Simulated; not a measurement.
# Ba2Ti2O6, r2SCAN: a self-consistent calculation at fixed positions

Program: an electronic-structure code (development build), plane waves with its own PAW datasets. The cell matches entry 5910149 of the Crystallography Open Database, at 1.034 times its volume per atom.

## Input

Lengths are in Å, energies in eV and positions fractional. Keys for the starting density, mixing and convergence are left out.

```yaml
crystal:
  lattice:
    - [4.01476269, 0.0, 0.0]
    - [0.0, 4.01476269, 0.0]
    - [0.0, 0.0, 8.02952538]
  atoms:
    - { symbol: Ba, position: [0.0, 0.0, 0.0] }
    - { symbol: Ba, position: [0.0, 0.0, 0.5] }
    - { symbol: Ti, position: [0.5, 0.5, 0.25] }
    - { symbol: Ti, position: [0.5, 0.5, 0.75] }
    - { symbol: O, position: [0.5, 0.5, 0.0] }
    - { symbol: O, position: [0.5, 0.5, 0.5] }
    - { symbol: O, position: [0.0, 0.5, 0.25] }
    - { symbol: O, position: [0.0, 0.5, 0.75] }
    - { symbol: O, position: [0.5, 0.0, 0.25] }
    - { symbol: O, position: [0.5, 0.0, 0.75] }
kpoints:
  mp_grid: { grid: [5, 5, 3], shift: [0.5, 0.5, 0.0] }
magnetization:
  spin_polarized: true
scf:
  occupations: { method: methfessel_paxton, width: 0.0173 }
hamiltonian:
  pseudopotentials: { kind: paw }
  xc: r2scan
basis:
  ecutwfc: 500
```

## Result

- Free energy: -20367.5740 eV per cell, -2036.7574 eV per atom (its zero depends on the PAW datasets)
- Energy extrapolated to zero smearing: -20367.5740 eV per cell
- Valence electrons: 80
- k-points at the start of the run: 12
- Spin: collinear, with every site's spin moment under 0.01 μB

Electrons near each atom are the smooth valence density's integral over a sphere (radii in Å: Ba 1.40, Ti 1.40, O 0.95). The spheres may overlap, only waves up to 11 Å⁻¹ are summed, and the values aren't ionic charges.

| Atom | Electrons |
|---|---|
| Ba 1 | 7.44 |
| Ba 2 | 7.44 |
| Ti 3 | 11.57 |
| Ti 4 | 11.57 |
| O 5 | 5.73 |
| O 6 | 5.73 |
| O 7 | 5.73 |
| O 8 | 5.73 |
| O 9 | 5.73 |
| O 10 | 5.73 |

Long-wave Fourier components of the smooth valence density, as its integral over the cell times exp(-iG·r), in electrons:

| h k l | d, Å | Re | Im |
|---|---|---|---|
| 0 0 2 | 4.015 | -17.0 | 0.00 |
| 0 1 0 | 4.015 | -17.0 | 0.00 |
| 1 0 0 | 4.015 | -17.0 | 0.00 |
| 0 1 2 | 2.839 | 11.0 | 0.00 |
| 0 1 -2 | 2.839 | 11.0 | 0.00 |
| 1 0 2 | 2.839 | 11.0 | 0.00 |
| 1 0 -2 | 2.839 | 11.0 | 0.00 |
| 1 1 0 | 2.839 | 11.0 | 0.00 |
| 1 -1 0 | 2.839 | 11.0 | 0.00 |
| 1 1 2 | 2.318 | 14.3 | 0.00 |
| 1 1 -2 | 2.318 | 14.3 | 0.00 |
| 1 -1 2 | 2.318 | 14.3 | 0.00 |
| 1 -1 -2 | 2.318 | 14.3 | 0.00 |
| 0 0 4 | 2.007 | 29.8 | 0.00 |

This state isn't known to be the ground state.
